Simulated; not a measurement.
# SiErPd2, r2SCAN0: a self-consistent calculation at fixed positions

Program: an electronic-structure code (development build), plane waves with its own PAW datasets. The cell is a crystal's, with a point defect. It was generated, and needn't be a real material.

## Input

Lengths are in Å, energies in eV and positions fractional. Keys for the starting density, mixing and convergence are left out.

```yaml
crystal:
  lattice:
    - [-0.06234, 4.101033, -0.111971]
    - [4.121371, -0.06234, 0.010863]
    - [2.01637, 2.154841, -4.963721]
  atoms:
    - { symbol: Si, position: [0.626499, 0.601542, 0.76989], spin: 0.0 }
    - { symbol: Er, position: [0.977794, 0.007372, 0.998866], spin: 3.0 }
    - { symbol: Pd, position: [0.742946, 0.227408, 0.505914], spin: 1.0 }
    - { symbol: Pd, position: [0.290168, 0.774691, 0.486939], spin: 1.0 }
kpoints:
  mp_grid: { grid: [3, 3, 2], shift: [0, 0, 0] }
magnetization:
  spin_polarized: true
scf:
  occupations: { method: fermi_dirac }
hamiltonian:
  pseudopotentials: { kind: paw }
  xc: r2scan0
basis:
  ecutwfc: 500
```

## Result

The hybrid ran on the mesh above. Its free energy and density were then corrected to a 5×5×4 mesh, by adding the change that an r2SCAN run showed between the two meshes.

- Free energy: -26706.2203 eV per cell, -6676.5551 eV per atom (its zero depends on the PAW datasets)
- Valence electrons: 62
- k-points at the start of the run: 10
- Spin: collinear
- Total spin moment of the cell: about 3.5 μB

Electrons near each atom are the smooth valence density's integral over a sphere (radii in Å: Si 1.40, Er 1.40, Pd 1.40). The spheres may overlap, only waves up to 11 Å⁻¹ are summed, and the values aren't ionic charges. The spin moments are the program's own, from other spheres that don't overlap.

| Atom | Electrons | Spin moment, μB |
|---|---|---|
| Si 1 | 3.47 | 0.00 |
| Er 2 | 19.61 | 3.14 |
| Pd 3 | 17.44 | 0.01 |
| Pd 4 | 17.42 | 0.01 |

Long-wave Fourier components of the smooth valence density, as the integral over the cell of the density times exp(-iG·r), in electrons:

| h k l | d, Å | Re | Im |
|---|---|---|---|
| 0 0 1 | 4.908 | -11.9 | 1.95 |
| 1 0 1 | 3.855 | 17.2 | 1.16 |
| 0 1 0 | 3.804 | 18.9 | 0.22 |
| 0 1 1 | 3.793 | 12.6 | -1.92 |
| 1 0 0 | 3.708 | 10.7 | 3.84 |
| 1 -1 0 | 2.949 | -8.09 | 4.74 |
| 1 1 1 | 2.862 | -7.10 | 3.33 |
| 1 0 2 | 2.627 | 12.6 | 1.52 |
| 1 -1 1 | 2.576 | 33.1 | 1.32 |
| 0 1 -1 | 2.567 | 8.82 | -0.16 |
| 0 1 2 | 2.557 | 13.6 | -0.77 |
| 1 1 2 | 2.511 | 32.0 | 0.42 |
| 1 0 -1 | 2.490 | 16.7 | 1.47 |
| 1 -1 -1 | 2.482 | 31.6 | -0.49 |

This state isn't known to be the ground state. The atoms' spin moments are those before the correction to the finer mesh. A hybrid can settle in a wrong state on a partly filled d or f shell, so these values are doubtful.
